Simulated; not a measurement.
# ScRu3Zn, r2SCANh: a self-consistent calculation at fixed positions

Program: an electronic-structure code (development build), plane waves with its own PAW datasets. The cell is a crystal's, with a point defect. It was generated, and needn't be a real material.

## Input

Lengths are in Å, energies in eV and positions fractional. Keys for the starting density, mixing and convergence are left out.

```yaml
crystal:
  lattice:
    - [4.660429, 0.014834, -0.006476]
    - [0.049398, 4.68865, -0.013279]
    - [0.028198, 0.021398, 4.609614]
  atoms:
    - { symbol: Sc, position: [0.983244, 0.005582, 0.995736] }
    - { symbol: Ru, position: [0.500422, 0.276279, 0.740629] }
    - { symbol: Ru, position: [0.707141, 0.478648, 0.287495] }
    - { symbol: Ru, position: [0.283484, 0.725747, 0.494973] }
    - { symbol: Zn, position: [0.061305, 0.48798, 0.8412] }
kpoints:
  mp_grid: { grid: [2, 2, 3], shift: [0, 0, 0] }
magnetization:
  spin_polarized: false
scf:
  occupations: { method: methfessel_paxton, width: 0.1079 }
hamiltonian:
  pseudopotentials: { kind: paw }
  xc: r2scanh
basis:
  ecutwfc: 500
```

## Result

The hybrid ran on the mesh above. Its free energy and density were then corrected to a 4×4×4 mesh, by adding the change that an r2SCAN run showed between the two meshes.

- Free energy: -23129.9209 eV per cell, -4625.9842 eV per atom (its zero depends on the PAW datasets)
- Valence electrons: 71
- k-points at the start of the run: 8
- Spin: not polarised

Electrons near each atom are the smooth valence density's integral over a sphere (radii in Å: Sc 1.40, Ru 1.40, Zn 1.40). The spheres may overlap, only waves up to 11 Å⁻¹ are summed, and the values aren't ionic charges.

| Atom | Electrons |
|---|---|
| Sc 1 | 9.51 |
| Ru 2 | 15.11 |
| Ru 3 | 15.03 |
| Ru 4 | 15.11 |
| Zn 5 | 12.06 |

Long-wave Fourier components of the smooth valence density, as its integral over the cell times exp(-iG·r), in electrons:

| h k l | d, Å | Re | Im |
|---|---|---|---|
| 0 1 0 | 4.689 | -18.6 | -2.76 |
| 1 0 0 | 4.660 | -1.20 | -3.12 |
| 0 0 1 | 4.610 | -2.67 | 8.71 |
| 1 1 0 | 3.328 | 14.6 | 3.34 |
| 0 1 1 | 3.290 | 15.7 | -8.85 |
| 1 0 1 | 3.285 | 26.8 | 6.17 |
| 0 1 -1 | 3.284 | -3.85 | -11.1 |
| 1 -1 0 | 3.283 | -8.06 | -11.9 |
| 1 0 -1 | 3.269 | 2.21 | 7.16 |
| 1 1 1 | 2.704 | -26.1 | -4.79 |
| 1 1 -1 | 2.692 | 10.3 | 11.7 |
| 1 -1 1 | 2.677 | 6.67 | -3.14 |
| 1 -1 -1 | 2.671 | 12.1 | 7.36 |
| 0 2 0 | 2.344 | 4.93 | 2.81 |

This state isn't known to be the ground state.
